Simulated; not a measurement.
# CdNi4Ga2, PBE: a self-consistent calculation at fixed positions

Program: an electronic-structure code (development build), plane waves with its own PAW datasets. The cell is a known structure type with other elements put in, then strained and with its atoms displaced. It was generated, and needn't be a real material.

## Input

Lengths are in Å, energies in eV and positions fractional. Keys for the starting density, mixing and convergence are left out.

```yaml
crystal:
  lattice:
    - [2.510711, 4.407002, -0.01738]
    - [-2.418076, 4.353519, 0.037483]
    - [-2.535819, 1.451719, 7.913384]
  atoms:
    - { symbol: Cd, position: [0.985952, 0.004845, 0.998576] }
    - { symbol: Ni, position: [0.382522, 0.223119, 0.17026] }
    - { symbol: Ni, position: [0.610342, 0.783492, 0.822414] }
    - { symbol: Ga, position: [0.08612, 0.835856, 0.257864] }
    - { symbol: Ga, position: [0.909888, 0.178961, 0.737217] }
    - { symbol: Ni, position: [0.223522, 0.582815, 0.61781] }
    - { symbol: Ni, position: [0.79007, 0.41697, 0.376765] }
kpoints:
  mp_grid: { grid: [4, 5, 3], shift: [0.0, 0.5, 0.5] }
magnetization:
  spin_polarized: false
scf:
  occupations: { method: fermi_dirac }
  lower_state_search: "off"
hamiltonian:
  pseudopotentials: { kind: paw }
  xc: pbe
basis:
  ecutwfc: 420
```

## Result

- Free energy: -39168.2100 eV per cell, -5595.4586 eV per atom (its zero depends on the PAW datasets)
- Energy extrapolated to zero smearing: -39168.0399 eV per cell
- Valence electrons: 118
- k-points at the start of the run: 31
- Spin: not polarised

Electrons near each atom are the smooth valence density's integral over a sphere (radii in Å: Cd 1.40, Ni 1.38, Ga 1.40). The spheres may overlap, only waves up to 11 Å⁻¹ are summed, and the values aren't ionic charges.

| Atom | Electrons |
|---|---|
| Cd 1 | 19.43 |
| Ni 2 | 16.93 |
| Ni 3 | 16.93 |
| Ga 4 | 12.30 |
| Ga 5 | 12.26 |
| Ni 6 | 16.90 |
| Ni 7 | 16.90 |

Long-wave Fourier components of the smooth valence density, as its integral over the cell times exp(-iG·r), in electrons:

| h k l | d, Å | Re | Im |
|---|---|---|---|
| 0 0 1 | 7.881 | 7.90 | 0.08 |
| 1 1 0 | 4.302 | 19.6 | -0.13 |
| 1 0 0 | 4.250 | 17.0 | 0.84 |
| 0 1 1 | 4.204 | 18.5 | -0.80 |
| 1 1 1 | 4.113 | 4.02 | 1.70 |
| 1 0 -1 | 4.092 | 7.74 | 2.73 |
| 0 1 0 | 3.977 | 4.87 | -1.07 |
| 0 0 2 | 3.941 | -20.4 | -1.09 |
| 1 1 -1 | 3.510 | -10.0 | 1.08 |
| 0 1 2 | 3.489 | -10.0 | -0.22 |
| 1 0 1 | 3.467 | -8.40 | -0.51 |
| 1 0 -2 | 3.223 | 51.7 | -1.47 |
| 1 1 2 | 3.221 | 50.6 | 2.18 |
| 0 1 -1 | 3.130 | 50.4 | -1.09 |

This state isn't known to be the ground state.
